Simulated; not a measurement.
# SiLiGe, PBEsol: a self-consistent calculation at fixed positions

Program: an electronic-structure code (development build), plane waves with its own PAW datasets. The cell is a known structure type with other elements put in, then strained and with its atoms displaced. It was generated, and needn't be a real material.

## Input

Lengths are in Å, energies in eV and positions fractional. Keys for the starting density, mixing and convergence are left out.

```yaml
crystal:
  lattice:
    - [-0.044946, 3.076019, 3.050024]
    - [3.09189, -0.093073, 3.098152]
    - [2.996134, 3.02839, 0.002683]
  atoms:
    - { symbol: Si, position: [0.496672, 0.575928, 0.451926] }
    - { symbol: Li, position: [0.048514, 0.996394, 0.981968] }
    - { symbol: Ge, position: [0.274328, 0.230964, 0.223219] }
kpoints:
  mp_grid: { grid: [5, 5, 5], shift: [0.0, 0.0, 0.0] }
magnetization:
  spin_polarized: false
scf:
  occupations: { method: gaussian, width: 0.0653 }
  lower_state_search: "off"
hamiltonian:
  pseudopotentials: { kind: paw }
  xc: pbesol
basis:
  ecutwfc: 420
```

## Result

- Free energy: -5077.6054 eV per cell, -1692.5351 eV per atom (its zero depends on the PAW datasets)
- Energy extrapolated to zero smearing: -5077.6048 eV per cell
- Valence electrons: 21
- k-points at the start of the run: 63
- Spin: not polarised

Electrons near each atom are the smooth valence density's integral over a sphere (radii in Å: Si 1.40, Li 1.40, Ge 1.40). The spheres may overlap, only waves up to 11 Å⁻¹ are summed, and the values aren't ionic charges.

| Atom | Electrons |
|---|---|
| Si 1 | 3.06 |
| Li 2 | 2.74 |
| Ge 3 | 12.95 |

Long-wave Fourier components of the smooth valence density, as its integral over the cell times exp(-iG·r), in electrons:

| h k l | d, Å | Re | Im |
|---|---|---|---|
| 0 1 0 | 3.646 | 1.91 | -9.77 |
| 1 0 0 | 3.571 | -1.27 | -11.1 |
| 1 1 1 | 3.503 | -0.96 | 10.3 |
| 0 0 1 | 3.498 | 2.28 | -10.6 |
| 1 0 1 | 3.096 | -6.98 | -0.16 |
| 1 1 0 | 3.072 | -7.06 | -0.69 |
| 0 1 1 | 3.064 | -6.50 | -2.72 |
| 1 -1 0 | 2.229 | 9.28 | -2.53 |
| 0 1 -1 | 2.196 | 9.47 | -0.64 |
| 1 2 1 | 2.187 | 9.19 | 1.63 |
| 2 1 1 | 2.166 | 9.24 | -0.86 |
| 1 0 -1 | 2.152 | 8.84 | -3.09 |
| 1 1 2 | 2.130 | 8.90 | 2.20 |
| 1 -1 1 | 1.898 | 0.74 | -7.18 |

This state isn't known to be the ground state.
